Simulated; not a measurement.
# O6NiHSr2, PBE +U: a self-consistent calculation at fixed positions

Program: an electronic-structure code (development build), plane waves with its own PAW datasets. The cell is a known structure type with other elements put in, at an estimated volume. It was generated, and needn't be a real material.

## Input

Lengths are in Å, energies in eV and positions fractional. Keys for the starting density, mixing and convergence are left out.

```yaml
crystal:
  lattice:
    - [0.0, 5.373672, 0.0]
    - [5.373672, 0.0, 0.0]
    - [2.686836, 2.686836, -3.82276]
  atoms:
    - { symbol: O, position: [0.2426, 0.2426, 0.5148] }
    - { symbol: O, position: [0.7574, 0.7574, 0.4852] }
    - { symbol: Ni, position: [0.5, 0.5, 0.0], spin: 2.0 }
    - { symbol: H, position: [0.0, 0.0, 0.0] }
    - { symbol: Sr, position: [0.75, 0.25, 0.5] }
    - { symbol: Sr, position: [0.25, 0.75, 0.5] }
    - { symbol: O, position: [0.2187, 0.2689, 0.0] }
    - { symbol: O, position: [0.2689, 0.7813, 0.0] }
    - { symbol: O, position: [0.7813, 0.7311, 0.0] }
    - { symbol: O, position: [0.7311, 0.2187, 0.0] }
kpoints:
  mp_grid: { grid: [4, 4, 5], shift: [0.5, 0.5, 0.0] }
magnetization:
  spin_polarized: true
scf:
  occupations: { method: fermi_dirac }
hamiltonian:
  pseudopotentials: { kind: paw }
  xc: pbe
  hubbard:
    projectors: all-electron-ortho-atomic
    sites: [{ species: Ni, l: d, u_eff: 2.83 }]
    double_counting: amf
basis:
  ecutwfc: 420
```

## Result

- Free energy: -16344.2930 eV per cell, -1634.4293 eV per atom (its zero depends on the PAW datasets)
- Energy extrapolated to zero smearing: -16344.1922 eV per cell
- Valence electrons: 75
- k-points at the start of the run: 40
- Spin: collinear
- Total spin moment of the cell: about -3.0 μB

Electrons near each atom are the smooth valence density's integral over a sphere (radii in Å: O 0.95, Ni 1.38, H 0.66, Sr 1.40). The spheres may overlap, only waves up to 11 Å⁻¹ are summed, and the values aren't ionic charges. The spin moments are the program's own, from other spheres that don't overlap.

| Atom | Electrons | Spin moment, μB |
|---|---|---|
| O 1 | 5.47 | -0.49 |
| O 2 | 5.47 | -0.49 |
| Ni 3 | 18.29 | 0.28 |
| H 4 | 0.32 | 0.05 |
| Sr 5 | 8.11 | 0.00 |
| Sr 6 | 8.11 | 0.00 |
| O 7 | 5.48 | -0.49 |
| O 8 | 5.48 | -0.48 |
| O 9 | 5.48 | -0.49 |
| O 10 | 5.48 | -0.48 |

Eigenvalues of the Hubbard occupation matrices (spin up; spin down):

- Ni 3 3d: 0.68 0.69 0.95 0.96 0.96; 0.47 0.47 1.00 1.00 1.00

Long-wave Fourier components of the smooth valence density, as its integral over the cell times exp(-iG·r), in electrons:

| h k l | d, Å | Re | Im |
|---|---|---|---|
| 0 1 0 | 4.396 | -13.4 | 0.00 |
| 0 1 1 | 4.396 | -13.4 | 0.00 |
| 1 0 0 | 4.396 | -13.4 | 0.00 |
| 1 0 1 | 4.396 | -13.4 | 0.00 |
| 0 0 1 | 3.823 | 13.4 | 0.00 |
| 1 1 1 | 3.800 | 12.9 | 0.00 |
| 1 -1 0 | 3.800 | 12.9 | 0.00 |
| 1 1 0 | 2.695 | 12.6 | 0.00 |
| 1 1 2 | 2.695 | 12.6 | 0.00 |
| 1 -1 1 | 2.695 | 12.6 | 0.00 |
| 1 -1 -1 | 2.695 | 12.6 | 0.00 |
| 0 2 1 | 2.687 | 13.7 | 0.00 |
| 2 0 1 | 2.687 | 13.7 | 0.00 |
| 0 1 2 | 2.303 | -11.7 | 0.00 |

This state isn't known to be the ground state.
